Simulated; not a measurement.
# K4O6Ru2, r2SCAN: a self-consistent calculation at fixed positions

Program: an electronic-structure code (development build), plane waves with its own PAW datasets. The cell is a known structure type with other elements put in, then strained and with its atoms displaced. It was generated, and needn't be a real material.

## Input

Lengths are in Å, energies in eV and positions fractional. Keys for the starting density, mixing and convergence are left out.

```yaml
crystal:
  lattice:
    - [2.973187, 5.155999, -0.002588]
    - [-2.908485, 5.118643, -0.027307]
    - [0.027828, -0.019431, 6.634361]
  atoms:
    - { symbol: K, position: [0.000543, 0.995791, 0.990327] }
    - { symbol: O, position: [0.264867, 0.116009, 0.257735] }
    - { symbol: O, position: [0.612157, 0.274503, 0.256174] }
    - { symbol: O, position: [0.115249, 0.616058, 0.258499] }
    - { symbol: O, position: [0.738167, 0.877134, 0.747266] }
    - { symbol: O, position: [0.392138, 0.726455, 0.742217] }
    - { symbol: O, position: [0.876225, 0.374677, 0.740053] }
    - { symbol: K, position: [0.339454, 0.321721, 0.620322] }
    - { symbol: K, position: [0.673878, 0.667522, 0.375095] }
    - { symbol: Ru, position: [0.336986, 0.33404, 0.142236] }
    - { symbol: Ru, position: [0.665137, 0.666486, 0.848307] }
    - { symbol: K, position: [0.008854, 0.99584, 0.504936] }
kpoints:
  mp_grid: { grid: [4, 4, 3], shift: [0.5, 0.5, 0.0] }
magnetization:
  spin_polarized: false
scf:
  occupations: { method: gaussian, width: 0.0398 }
  lower_state_search: "off"
hamiltonian:
  pseudopotentials: { kind: paw }
  xc: r2scan
basis:
  ecutwfc: 500
```

## Result

- Free energy: -21358.0438 eV per cell, -1779.8370 eV per atom (its zero depends on the PAW datasets)
- Energy extrapolated to zero smearing: -21358.0356 eV per cell
- Valence electrons: 104
- k-points at the start of the run: 24
- Spin: not polarised

Electrons near each atom are the smooth valence density's integral over a sphere (radii in Å: K 1.40, O 0.95, Ru 1.40). The spheres may overlap, only waves up to 11 Å⁻¹ are summed, and the values aren't ionic charges.

| Atom | Electrons |
|---|---|
| K 1 | 7.94 |
| O 2 | 5.77 |
| O 3 | 5.84 |
| O 4 | 5.82 |
| O 5 | 5.88 |
| O 6 | 5.90 |
| O 7 | 5.84 |
| K 8 | 7.89 |
| K 9 | 7.90 |
| Ru 10 | 16.94 |
| Ru 11 | 17.36 |
| K 12 | 7.95 |

Long-wave Fourier components of the smooth valence density, as its integral over the cell times exp(-iG·r), in electrons:

| h k l | d, Å | Re | Im |
|---|---|---|---|
| 0 0 1 | 6.634 | 4.46 | 0.99 |
| 1 1 0 | 5.137 | -6.63 | -0.18 |
| 1 0 0 | 5.132 | -7.57 | 0.28 |
| 0 1 0 | 5.076 | -7.07 | 0.08 |
| 1 1 -1 | 4.073 | -21.1 | 0.16 |
| 1 0 1 | 4.068 | -22.0 | 0.01 |
| 0 1 -1 | 4.051 | 15.8 | -0.90 |
| 1 0 -1 | 4.051 | 16.3 | -0.09 |
| 1 1 1 | 4.050 | 17.1 | 1.70 |
| 0 1 1 | 4.012 | -21.0 | 0.68 |
| 0 0 2 | 3.317 | -22.7 | 0.13 |
| 2 1 0 | 2.976 | 30.4 | -0.38 |
| 1 2 0 | 2.943 | 29.0 | -0.59 |
| 1 -1 0 | 2.941 | 30.7 | -1.51 |

This state isn't known to be the ground state.
